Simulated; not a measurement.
# F6PtCs2, r2SCAN: a self-consistent calculation at fixed positions

Program: an electronic-structure code (development build), plane waves with its own PAW datasets. The cell is a known structure type with other elements put in, at an estimated volume, with no exact symmetry. It was generated, and needn't be a real material.

## Input

Lengths are in Å, energies in eV and positions fractional. Keys for the starting density, mixing and convergence are left out.

```yaml
crystal:
  lattice:
    - [6.01502349, -0.11343759, -0.05896966]
    - [-3.10575184, 5.0738563, 0.07825482]
    - [-0.04750278, 0.04536443, 4.80257085]
  atoms:
    - { symbol: F, position: [0.134639, 0.831908, 0.21874] }
    - { symbol: F, position: [0.183222, 0.285766, 0.238436] }
    - { symbol: F, position: [0.715928, 0.856119, 0.235766] }
    - { symbol: F, position: [0.830318, 0.142536, 0.779105] }
    - { symbol: F, position: [0.307474, 0.15909, 0.738195] }
    - { symbol: F, position: [0.859542, 0.706982, 0.731413] }
    - { symbol: Pt, position: [0.003313, 0.013045, 0.003062] }
    - { symbol: Cs, position: [0.34933, 0.668274, 0.737719] }
    - { symbol: Cs, position: [0.645722, 0.311954, 0.243754] }
kpoints:
  mp_grid: { grid: [4, 4, 4], shift: [0.5, 0.5, 0.0] }
magnetization:
  spin_polarized: false
scf:
  occupations: { method: fermi_dirac }
  lower_state_search: "off"
hamiltonian:
  pseudopotentials: { kind: paw }
  xc: r2scan
basis:
  ecutwfc: 500
```

## Result

- Free energy: -28769.8845 eV per cell, -3196.6538 eV per atom (its zero depends on the PAW datasets)
- Energy extrapolated to zero smearing: -28769.8845 eV per cell
- Valence electrons: 78
- k-points at the start of the run: 32
- Spin: not polarised

Electrons near each atom are the smooth valence density's integral over a sphere (radii in Å: F 0.96, Pt 1.40, Cs 1.40). The spheres may overlap, only waves up to 11 Å⁻¹ are summed, and the values aren't ionic charges.

| Atom | Electrons |
|---|---|
| F 1 | 6.76 |
| F 2 | 6.84 |
| F 3 | 6.80 |
| F 4 | 6.78 |
| F 5 | 6.72 |
| F 6 | 6.71 |
| Pt 7 | 17.98 |
| Cs 8 | 6.73 |
| Cs 9 | 6.74 |

Long-wave Fourier components of the smooth valence density, as the integral over the cell of the density times exp(-iG·r), in electrons:

| h k l | d, Å | Re | Im |
|---|---|---|---|
| 1 -1 0 | 5.245 | 21.5 | -0.71 |
| 1 0 0 | 5.071 | 18.0 | -0.21 |
| 0 1 0 | 5.014 | 20.9 | -1.32 |
| 0 0 1 | 4.801 | 16.2 | -0.18 |
| 1 -1 -1 | 3.589 | 11.7 | 3.56 |
| 0 1 1 | 3.500 | 14.0 | -2.13 |
| 1 0 -1 | 3.498 | 14.7 | 0.85 |
| 1 -1 1 | 3.496 | 10.9 | 0.07 |
| 1 0 1 | 3.475 | 11.2 | -0.45 |
| 0 1 -1 | 3.436 | 12.4 | -0.91 |
| 2 -1 0 | 3.005 | 6.07 | -3.30 |
| 1 -2 0 | 2.970 | 7.12 | 3.32 |
| 1 1 0 | 2.875 | 5.73 | 3.75 |
| 2 -2 0 | 2.622 | -3.60 | 1.13 |

This state isn't known to be the ground state.
